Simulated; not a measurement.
# Cu4Te4Se4, a composed functional +U: a self-consistent calculation at fixed positions

Program: an electronic-structure code (development build), plane waves with its own PAW datasets. The cell is a known structure type with other elements put in, then strained and with its atoms displaced. It was generated, and needn't be a real material.

## Input

Lengths are in Å, energies in eV and positions fractional. Keys for the starting density, mixing and convergence are left out.

```yaml
crystal:
  lattice:
    - [0.020566, 5.061346, 5.071366]
    - [5.143288, 0.031692, 5.06024]
    - [5.149323, 5.056255, 0.025657]
  atoms:
    - { symbol: Cu, position: [0.40739, 0.449737, 0.370298] }
    - { symbol: Cu, position: [0.767171, 0.406175, 0.423501] }
    - { symbol: Cu, position: [0.42291, 0.405668, 0.781415] }
    - { symbol: Cu, position: [0.468277, 0.749746, 0.408384] }
    - { symbol: Te, position: [0.109095, 0.113298, 0.145216] }
    - { symbol: Te, position: [0.57673, 0.135838, 0.12255] }
    - { symbol: Te, position: [0.113977, 0.120357, 0.62742] }
    - { symbol: Te, position: [0.129854, 0.603461, 0.150324] }
    - { symbol: Se, position: [0.656146, 0.650727, 0.62838] }
    - { symbol: Se, position: [0.110432, 0.625617, 0.635298] }
    - { symbol: Se, position: [0.677737, 0.61412, 0.089681] }
    - { symbol: Se, position: [0.680973, 0.099222, 0.620347] }
kpoints:
  mp_grid: { grid: [3, 3, 3], shift: [0.0, 0.0, 0.5] }
magnetization:
  spin_polarized: false
scf:
  occupations: { method: fermi_dirac, width: 0.0754 }
  lower_state_search: "off"
hamiltonian:
  pseudopotentials: { kind: paw }
  xc: { exchange: r2scan, correlation: pbesol }
  hubbard:
    projectors: all-electron-ortho-atomic
    sites: [{ species: Cu, l: d, u_eff: 4.21 }]
basis:
  ecutwfc: 500
```

## Result

- Free energy: -76490.7363 eV per cell, -6374.2280 eV per atom (its zero depends on the PAW datasets)
- Energy extrapolated to zero smearing: -76490.6538 eV per cell
- Valence electrons: 204
- k-points at the start of the run: 14
- Spin: not polarised

Electrons near each atom are the smooth valence density's integral over a sphere (radii in Å: Cu 1.40, Te 1.40, Se 1.40). The spheres may overlap, only waves up to 11 Å⁻¹ are summed, and the values aren't ionic charges.

| Atom | Electrons |
|---|---|
| Cu 1 | 18.83 |
| Cu 2 | 19.21 |
| Cu 3 | 18.79 |
| Cu 4 | 18.98 |
| Te 5 | 13.85 |
| Te 6 | 13.95 |
| Te 7 | 13.87 |
| Te 8 | 13.92 |
| Se 9 | 15.10 |
| Se 10 | 15.00 |
| Se 11 | 15.08 |
| Se 12 | 15.11 |

Eigenvalues of the Hubbard occupation matrices (for one spin):

- Cu 1 3d: 0.94 0.96 0.99 0.99 0.99
- Cu 2 3d: 0.94 0.97 0.98 0.99 0.99
- Cu 3 3d: 0.94 0.97 0.98 0.99 0.99
- Cu 4 3d: 0.95 0.97 0.98 0.99 0.99

Long-wave Fourier components of the smooth valence density, as its integral over the cell times exp(-iG·r), in electrons:

| h k l | d, Å | Re | Im |
|---|---|---|---|
| 1 1 1 | 5.892 | -39.9 | 14.7 |
| 1 0 0 | 5.861 | -36.7 | 3.61 |
| 0 0 1 | 5.852 | -39.9 | -11.4 |
| 0 1 0 | 5.843 | -45.2 | -4.81 |
| 0 1 1 | 5.136 | 20.2 | -0.21 |
| 1 1 0 | 5.053 | 22.3 | -2.63 |
| 1 0 1 | 5.043 | 12.6 | -3.00 |
| 1 1 2 | 3.608 | 6.30 | -5.14 |
| 1 2 1 | 3.607 | 14.8 | 8.97 |
| 1 0 -1 | 3.597 | 12.3 | -12.5 |
| 1 -1 0 | 3.589 | 19.1 | 4.06 |
| 2 1 1 | 3.582 | 8.82 | -23.7 |
| 0 1 -1 | 3.556 | 10.0 | -11.0 |
| 1 2 2 | 3.096 | 8.70 | 16.5 |

This state isn't known to be the ground state.
